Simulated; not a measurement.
# K2H8B2, r2SCAN: a self-consistent calculation at fixed positions

Program: an electronic-structure code (development build), plane waves with its own PAW datasets. The cell is strained, with displaced atoms. It was generated, and needn't be a real material.

## Input

Lengths are in Å, energies in eV and positions fractional. Keys for the starting density, mixing and convergence are left out.

```yaml
crystal:
  lattice:
    - [4.824246, 0.005945, 0.04547]
    - [0.005945, 4.738786, 0.031657]
    - [0.063791, 0.044412, 6.623407]
  atoms:
    - { symbol: K, position: [0.764167, 0.234922, 0.251314] }
    - { symbol: K, position: [0.297043, 0.764606, 0.728956] }
    - { symbol: H, position: [0.227501, 0.530775, 0.13527] }
    - { symbol: H, position: [0.939658, 0.243171, 0.642917] }
    - { symbol: H, position: [0.253402, 0.995357, 0.137218] }
    - { symbol: H, position: [0.552945, 0.280933, 0.642751] }
    - { symbol: H, position: [0.734738, 0.453524, 0.8682] }
    - { symbol: H, position: [0.425732, 0.735467, 0.361108] }
    - { symbol: H, position: [0.71717, 0.03465, 0.851183] }
    - { symbol: H, position: [0.0244, 0.742907, 0.351038] }
    - { symbol: B, position: [0.747147, 0.239127, 0.753224] }
    - { symbol: B, position: [0.265691, 0.744263, 0.231848] }
kpoints:
  mp_grid: { grid: [4, 4, 3], shift: [0.0, 0.5, 0.0] }
magnetization:
  spin_polarized: false
scf:
  occupations: { method: fermi_dirac }
  lower_state_search: "off"
hamiltonian:
  pseudopotentials: { kind: paw }
  xc: r2scan
basis:
  ecutwfc: 500
```

## Result

- Free energy: -3530.3308 eV per cell, -294.1942 eV per atom (its zero depends on the PAW datasets)
- Energy extrapolated to zero smearing: -3530.3308 eV per cell
- Valence electrons: 32
- k-points at the start of the run: 24
- Spin: not polarised

Electrons near each atom are the smooth valence density's integral over a sphere (radii in Å: K 1.40, H 0.66, B 1.15). The spheres may overlap, only waves up to 11 Å⁻¹ are summed, and the values aren't ionic charges.

| Atom | Electrons |
|---|---|
| K 1 | 7.81 |
| K 2 | 7.82 |
| H 3 | 0.78 |
| H 4 | 0.82 |
| H 5 | 0.71 |
| H 6 | 0.80 |
| H 7 | 0.75 |
| H 8 | 0.83 |
| H 9 | 0.83 |
| H 10 | 0.69 |
| B 11 | 3.63 |
| B 12 | 3.34 |

Long-wave Fourier components of the smooth valence density, as the integral over the cell of the density times exp(-iG·r), in electrons:

| h k l | d, Å | Re | Im |
|---|---|---|---|
| 0 0 1 | 6.622 | -0.62 | 0.00 |
| 1 0 0 | 4.824 | -1.72 | 0.41 |
| 0 1 0 | 4.739 | 1.11 | -0.25 |
| 1 0 1 | 3.935 | 4.76 | -2.10 |
| 0 1 1 | 3.878 | -5.12 | -0.50 |
| 1 0 -1 | 3.864 | -4.54 | 3.01 |
| 0 1 -1 | 3.829 | 5.09 | -0.93 |
| 1 1 0 | 3.384 | 15.7 | -1.86 |
| 1 -1 0 | 3.376 | -15.9 | 2.23 |
| 0 0 2 | 3.311 | -15.3 | -1.64 |
| 1 1 1 | 3.042 | 0.80 | 0.16 |
| 1 -1 1 | 3.013 | 0.47 | -0.30 |
| 1 -1 -1 | 3.003 | 0.57 | -0.12 |
| 1 1 -1 | 2.986 | -2.71 | 0.28 |

This state isn't known to be the ground state.
